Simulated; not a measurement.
# Mo2Tl2N2, RPBE with spin-orbit coupling: a self-consistent calculation at fixed positions

Program: an electronic-structure code (development build), plane waves with its own PAW datasets. The cell is a known structure type with other elements put in, at an estimated volume. It was generated, and needn't be a real material.

## Input

Lengths are in Å, energies in eV and positions fractional. Keys for the starting density, mixing and convergence are left out.

```yaml
crystal:
  lattice:
    - [3.3779, 0.0, 0.0]
    - [0.0, 3.3779, 0.0]
    - [0.0, 0.0, 8.551647]
  atoms:
    - { symbol: Mo, position: [0.0, 0.5, 0.9] }
    - { symbol: Mo, position: [0.5, 0.0, 0.1] }
    - { symbol: Tl, position: [0.0, 0.5, 0.335] }
    - { symbol: Tl, position: [0.5, 0.0, 0.665] }
    - { symbol: "N", position: [0.0, 0.5, 0.617] }
    - { symbol: "N", position: [0.5, 0.0, 0.383] }
kpoints:
  mp_grid: { grid: [5, 5, 2], shift: [0.5, 0.5, 0.0] }
magnetization:
  noncollinear: true
  spin_orbit: true
scf:
  occupations: { method: methfessel_paxton, width: 0.0239 }
hamiltonian:
  pseudopotentials: { kind: paw_fr }
  xc: rpbe
basis:
  ecutwfc: 420
```

## Result

- Free energy: -33681.4579 eV per cell, -5613.5763 eV per atom (its zero depends on the PAW datasets)
- Energy extrapolated to zero smearing: -33681.4577 eV per cell
- Valence electrons: 64
- k-points at the start of the run: 12
- Spin: spinor wavefunctions, with every site's spin moment under 0.01 μB

Electrons near each atom are the smooth valence density's integral over a sphere (radii in Å: Mo 1.40, Tl 1.40, N 1.02). The spheres may overlap, only waves up to 11 Å⁻¹ are summed, and the values aren't ionic charges.

| Atom | Electrons |
|---|---|
| Mo 1 | 12.35 |
| Mo 2 | 12.35 |
| Tl 3 | 11.34 |
| Tl 4 | 11.34 |
| N 5 | 4.64 |
| N 6 | 4.64 |

Long-wave Fourier components of the smooth valence density, as its integral over the cell times exp(-iG·r), in electrons:

| h k l | d, Å | Re | Im |
|---|---|---|---|
| 0 0 1 | 8.552 | 1.71 | 0.00 |
| 0 0 2 | 4.276 | -1.60 | 0.00 |
| 0 1 1 | 3.142 | 0.00 | -1.60 |
| 0 1 -1 | 3.142 | 0.00 | 1.60 |
| 1 0 1 | 3.142 | 0.00 | 1.60 |
| 1 0 -1 | 3.142 | 0.00 | -1.60 |
| 0 0 3 | 2.850 | 12.5 | 0.00 |
| 0 1 2 | 2.651 | 0.00 | -17.0 |
| 0 1 -2 | 2.651 | 0.00 | 17.0 |
| 1 0 2 | 2.651 | 0.00 | 17.0 |
| 1 0 -2 | 2.651 | 0.00 | -17.0 |
| 1 1 0 | 2.389 | -27.2 | 0.00 |
| 1 -1 0 | 2.389 | -27.2 | 0.00 |
| 1 1 1 | 2.300 | -0.12 | 0.00 |

A later search on this cell and these settings reached a state 8.3 meV per atom lower, so the state above isn't the ground state.
